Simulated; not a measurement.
# Tl3BS3, r2SCAN with spin-orbit coupling: a self-consistent calculation at fixed positions

Program: an electronic-structure code (development build), plane waves with its own PAW datasets. The cell is a known structure type with other elements put in, then strained and with its atoms displaced. It was generated, and needn't be a real material. It carries a charge of +1 e.

## Input

Lengths are in Å, energies in eV and positions fractional. Keys for the starting density, mixing and convergence are left out.

```yaml
crystal:
  lattice:
    - [5.947966, 0.022839, 0.011622]
    - [-1.604535, 5.750159, 0.017974]
    - [-1.624415, -2.153236, 5.246477]
  atoms:
    - { symbol: Tl, position: [0.014351, 0.00956, 0.622608] }
    - { symbol: Tl, position: [0.583906, 0.00394, 0.015557] }
    - { symbol: Tl, position: [0.015748, 0.616549, 0.023343] }
    - { symbol: B, position: [0.440047, 0.451489, 0.431109] }
    - { symbol: S, position: [0.43418, 0.44153, 0.080049] }
    - { symbol: S, position: [0.072841, 0.43629, 0.461883] }
    - { symbol: S, position: [0.438572, 0.092263, 0.439298] }
kpoints:
  mp_grid: { grid: [4, 4, 4], shift: [0.5, 0.5, 0.0] }
magnetization:
  noncollinear: true
  spin_orbit: true
scf:
  occupations: { method: fermi_dirac }
hamiltonian:
  pseudopotentials: { kind: paw_fr }
  xc: r2scan
total_charge: 1
basis:
  ecutwfc: 500
```

## Result

- Free energy: -37155.8221 eV per cell, -5307.9746 eV per atom (its zero depends on the PAW datasets)
- Energy extrapolated to zero smearing: -37155.7582 eV per cell
- Valence electrons: 59
- k-points at the start of the run: 32
- Spin: spinor wavefunctions, with every site's spin moment under 0.01 μB

Electrons near each atom are the smooth valence density's integral over a sphere (radii in Å: Tl 1.40, B 1.15, S 1.32). The spheres may overlap, only waves up to 11 Å⁻¹ are summed, and the values aren't ionic charges.

| Atom | Electrons |
|---|---|
| Tl 1 | 11.11 |
| Tl 2 | 11.11 |
| Tl 3 | 11.11 |
| B 4 | 2.26 |
| S 5 | 5.16 |
| S 6 | 5.05 |
| S 7 | 5.11 |

Long-wave Fourier components of the smooth valence density, as the integral over the cell of the density times exp(-iG·r), in electrons:

| h k l | d, Å | Re | Im |
|---|---|---|---|
| 0 1 0 | 5.336 | 6.13 | -0.66 |
| 1 0 0 | 5.316 | 5.21 | -3.21 |
| 0 0 1 | 5.258 | 6.31 | -1.30 |
| 1 -1 0 | 4.739 | -5.63 | -1.31 |
| 0 1 -1 | 4.737 | -4.79 | 0.41 |
| 1 0 -1 | 4.729 | -6.31 | -2.33 |
| 1 1 -1 | 3.556 | -14.6 | 3.90 |
| 1 -1 -1 | 3.522 | -13.2 | -6.66 |
| 1 -1 1 | 3.518 | -14.2 | 5.58 |
| 1 1 0 | 3.219 | -6.76 | 12.0 |
| 0 1 1 | 3.194 | -4.91 | 13.8 |
| 1 0 1 | 3.188 | -6.44 | 12.0 |
| 0 2 -1 | 2.849 | 0.71 | -6.88 |
| 1 -2 0 | 2.841 | -0.48 | 6.06 |

This state isn't known to be the ground state.
